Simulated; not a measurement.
# Ge2Cl6I2, PBEsol: a self-consistent calculation at fixed positions

Program: an electronic-structure code (development build), plane waves with its own PAW datasets. The cell is a known structure type with other elements put in, at an estimated volume. It was generated, and needn't be a real material.

## Input

Lengths are in Å, energies in eV and positions fractional. Keys for the starting density, mixing and convergence are left out.

```yaml
crystal:
  lattice:
    - [7.999497, 0.0, 0.0]
    - [0.0, 6.95099, 0.0]
    - [-1.634099, 0.0, 5.573741]
  atoms:
    - { symbol: Ge, position: [0.1205, 0.25, 0.0738] }
    - { symbol: Ge, position: [0.8795, 0.75, 0.9262] }
    - { symbol: Cl, position: [0.1256, 0.25, 0.6761] }
    - { symbol: Cl, position: [0.8744, 0.75, 0.3239] }
    - { symbol: Cl, position: [0.3233, 0.0062, 0.1878] }
    - { symbol: Cl, position: [0.6767, 0.5062, 0.8122] }
    - { symbol: Cl, position: [0.6767, 0.9938, 0.8122] }
    - { symbol: Cl, position: [0.3233, 0.4938, 0.1878] }
    - { symbol: I, position: [0.7057, 0.25, 0.3257] }
    - { symbol: I, position: [0.2943, 0.75, 0.6743] }
kpoints:
  mp_grid: { grid: [3, 3, 3], shift: [0.5, 0.0, 0.5] }
magnetization:
  spin_polarized: false
scf:
  occupations: { method: methfessel_paxton, width: 0.0556 }
  lower_state_search: "off"
hamiltonian:
  pseudopotentials: { kind: paw }
  xc: pbesol
basis:
  ecutwfc: 420
```

## Result

- Free energy: -29738.2221 eV per cell, -2973.8222 eV per atom (its zero depends on the PAW datasets)
- Energy extrapolated to zero smearing: -29738.2214 eV per cell
- Valence electrons: 104
- k-points at the start of the run: 10
- Spin: not polarised

Electrons near each atom are the smooth valence density's integral over a sphere (radii in Å: Ge 1.40, Cl 1.28, I 1.40). The spheres may overlap, only waves up to 11 Å⁻¹ are summed, and the values aren't ionic charges.

| Atom | Electrons |
|---|---|
| Ge 1 | 12.74 |
| Ge 2 | 12.74 |
| Cl 3 | 6.13 |
| Cl 4 | 6.13 |
| Cl 5 | 6.11 |
| Cl 6 | 6.11 |
| Cl 7 | 6.11 |
| Cl 8 | 6.11 |
| I 9 | 14.81 |
| I 10 | 14.81 |

Long-wave Fourier components of the smooth valence density, as its integral over the cell times exp(-iG·r), in electrons:

| h k l | d, Å | Re | Im |
|---|---|---|---|
| 1 0 0 | 7.676 | 7.95 | 0.00 |
| 0 0 1 | 5.574 | 12.2 | 0.00 |
| 1 0 -1 | 5.270 | 6.48 | 0.00 |
| 1 1 0 | 5.152 | 1.72 | 0.00 |
| 1 -1 0 | 5.152 | -1.72 | 0.00 |
| 0 1 1 | 4.348 | -24.7 | 0.00 |
| 0 1 -1 | 4.348 | 24.7 | 0.00 |
| 1 1 -1 | 4.199 | -27.3 | 0.00 |
| 1 -1 -1 | 4.199 | 27.3 | 0.00 |
| 1 0 1 | 4.006 | 15.9 | 0.00 |
| 2 0 0 | 3.838 | -30.3 | 0.00 |
| 2 0 -1 | 3.682 | 5.67 | 0.00 |
| 0 2 0 | 3.475 | -34.7 | 0.00 |
| 1 1 1 | 3.471 | -15.7 | 0.00 |

This state isn't known to be the ground state.
